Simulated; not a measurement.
# TmCl2, PBEsol +U: a self-consistent calculation at fixed positions

Program: an electronic-structure code (development build), plane waves with its own PAW datasets. The cell is a known structure type with other elements put in, at an estimated volume. It was generated, and needn't be a real material.

## Input

Lengths are in Å, energies in eV and positions fractional. Keys for the starting density, mixing and convergence are left out.

```yaml
crystal:
  lattice:
    - [0.0, 3.26295833, 3.26295833]
    - [3.26295833, 0.0, 3.26295833]
    - [3.26295833, 3.26295833, 0.0]
  atoms:
    - { symbol: Tm, position: [0.0, 0.0, 0.0], spin: 1.0 }
    - { symbol: Cl, position: [0.25, 0.25, 0.25] }
    - { symbol: Cl, position: [0.75, 0.75, 0.75] }
kpoints:
  mp_grid: { grid: [5, 5, 5], shift: [0.0, 0.0, 0.0] }
magnetization:
  spin_polarized: true
scf:
  occupations: { method: gaussian, width: 0.0333 }
hamiltonian:
  pseudopotentials: { kind: paw }
  xc: pbesol
  hubbard:
    projectors: all-electron-ortho-atomic
    sites: [{ species: Tm, l: f, u_eff: 2.18 }]
basis:
  ecutwfc: 420
```

## Result

- Free energy: -14923.6374 eV per cell, -4974.5458 eV per atom (its zero depends on the PAW datasets)
- Energy extrapolated to zero smearing: -14923.6374 eV per cell
- Valence electrons: 37
- k-points at the start of the run: 10
- Spin: collinear
- Total spin moment of the cell: about 1.0 μB

Electrons near each atom are the smooth valence density's integral over a sphere (radii in Å: Tm 1.40, Cl 1.28). The spheres may overlap, only waves up to 11 Å⁻¹ are summed, and the values aren't ionic charges. The spin moments are the program's own, from other spheres that don't overlap.

| Atom | Electrons | Spin moment, μB |
|---|---|---|
| Tm 1 | 20.82 | 1.01 |
| Cl 2 | 6.28 | 0.00 |
| Cl 3 | 6.28 | 0.00 |

Eigenvalues of the Hubbard occupation matrices (spin up; spin down):

- Tm 1 4f: 1.00 1.00 1.00 1.00 1.00 1.00 1.00; 0.01 0.99 0.99 0.99 1.00 1.00 1.00

Long-wave Fourier components of the smooth valence density, as the integral over the cell of the density times exp(-iG·r), in electrons:

| h k l | d, Å | Re | Im |
|---|---|---|---|
| 0 0 1 | 3.768 | 17.7 | 0.00 |
| 0 1 0 | 3.768 | 17.7 | 0.00 |
| 1 0 0 | 3.768 | 17.7 | 0.00 |
| 1 1 1 | 3.768 | 17.7 | 0.00 |
| 0 1 1 | 3.263 | 8.72 | 0.00 |
| 1 0 1 | 3.263 | 8.72 | 0.00 |
| 1 1 0 | 3.263 | 8.72 | 0.00 |
| 0 1 -1 | 2.307 | 17.6 | 0.00 |
| 1 0 -1 | 2.307 | 17.6 | 0.00 |
| 1 1 2 | 2.307 | 17.6 | 0.00 |
| 1 2 1 | 2.307 | 17.6 | 0.00 |
| 1 -1 0 | 2.307 | 17.6 | 0.00 |
| 2 1 1 | 2.307 | 17.6 | 0.00 |
| 0 1 2 | 1.968 | 11.6 | 0.00 |

This state isn't known to be the ground state. An open f shell has many self-consistent states, and a run often ends in a higher one.
